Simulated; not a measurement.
# Zr5As4, PBEsol: a self-consistent calculation at fixed positions

Program: an electronic-structure code (development build), plane waves with its own PAW datasets. The cell is a known structure type with other elements put in, then strained and with its atoms displaced. It was generated, and needn't be a real material.

## Input

Lengths are in Å, energies in eV and positions fractional. Keys for the starting density, mixing and convergence are left out.

```yaml
crystal:
  lattice:
    - [-0.049686, -0.058289, 3.402466]
    - [5.173559, -4.943636, 1.713521]
    - [5.36762, 5.088012, -1.855461]
  atoms:
    - { symbol: Zr, position: [0.924974, 0.027405, 0.984724] }
    - { symbol: As, position: [0.285941, 0.749709, 0.346832] }
    - { symbol: As, position: [0.137334, 0.625658, 0.742907] }
    - { symbol: As, position: [0.693899, 0.230943, 0.654515] }
    - { symbol: As, position: [0.882351, 0.327543, 0.200223] }
    - { symbol: Zr, position: [0.30294, 0.974438, 0.66365] }
    - { symbol: Zr, position: [0.274543, 0.339452, 0.951667] }
    - { symbol: Zr, position: [0.656388, 0.073986, 0.322876] }
    - { symbol: Zr, position: [0.729115, 0.670848, 0.101098] }
kpoints:
  mp_grid: { grid: [6, 3, 3], shift: [0.0, 0.0, 0.0] }
magnetization:
  spin_polarized: false
scf:
  occupations: { method: fermi_dirac }
  lower_state_search: "off"
hamiltonian:
  pseudopotentials: { kind: paw }
  xc: pbesol
basis:
  ecutwfc: 420
```

## Result

- Free energy: -39899.2544 eV per cell, -4433.2505 eV per atom (its zero depends on the PAW datasets)
- Energy extrapolated to zero smearing: -39899.1388 eV per cell
- Valence electrons: 120
- k-points at the start of the run: 28
- Spin: not polarised

Electrons near each atom are the smooth valence density's integral over a sphere (radii in Å: Zr 1.40, As 1.40). The spheres may overlap, only waves up to 11 Å⁻¹ are summed, and the values aren't ionic charges.

| Atom | Electrons |
|---|---|
| Zr 1 | 10.40 |
| As 2 | 14.26 |
| As 3 | 13.97 |
| As 4 | 14.43 |
| As 5 | 14.74 |
| Zr 6 | 10.37 |
| Zr 7 | 10.55 |
| Zr 8 | 10.33 |
| Zr 9 | 10.28 |

Long-wave Fourier components of the smooth valence density, as its integral over the cell times exp(-iG·r), in electrons:

| h k l | d, Å | Re | Im |
|---|---|---|---|
| 0 0 1 | 7.341 | 6.72 | -1.80 |
| 0 1 0 | 7.143 | 4.74 | -6.80 |
| 0 1 1 | 5.268 | -6.31 | -5.15 |
| 0 1 -1 | 4.983 | -13.0 | -5.83 |
| 0 0 2 | 3.671 | -21.0 | -9.69 |
| 0 2 0 | 3.571 | -17.6 | -10.1 |
| 0 1 2 | 3.341 | -5.69 | 0.98 |
| 0 2 1 | 3.284 | 15.6 | 14.4 |
| 1 0 -1 | 3.262 | -1.55 | 5.08 |
| 1 1 -1 | 3.251 | 6.39 | -1.25 |
| 1 1 0 | 3.210 | 17.3 | 5.14 |
| 0 1 -2 | 3.193 | 19.5 | -5.84 |
| 1 0 0 | 3.186 | 6.85 | 0.92 |
| 0 2 -1 | 3.144 | -4.19 | -4.53 |

This state isn't known to be the ground state.
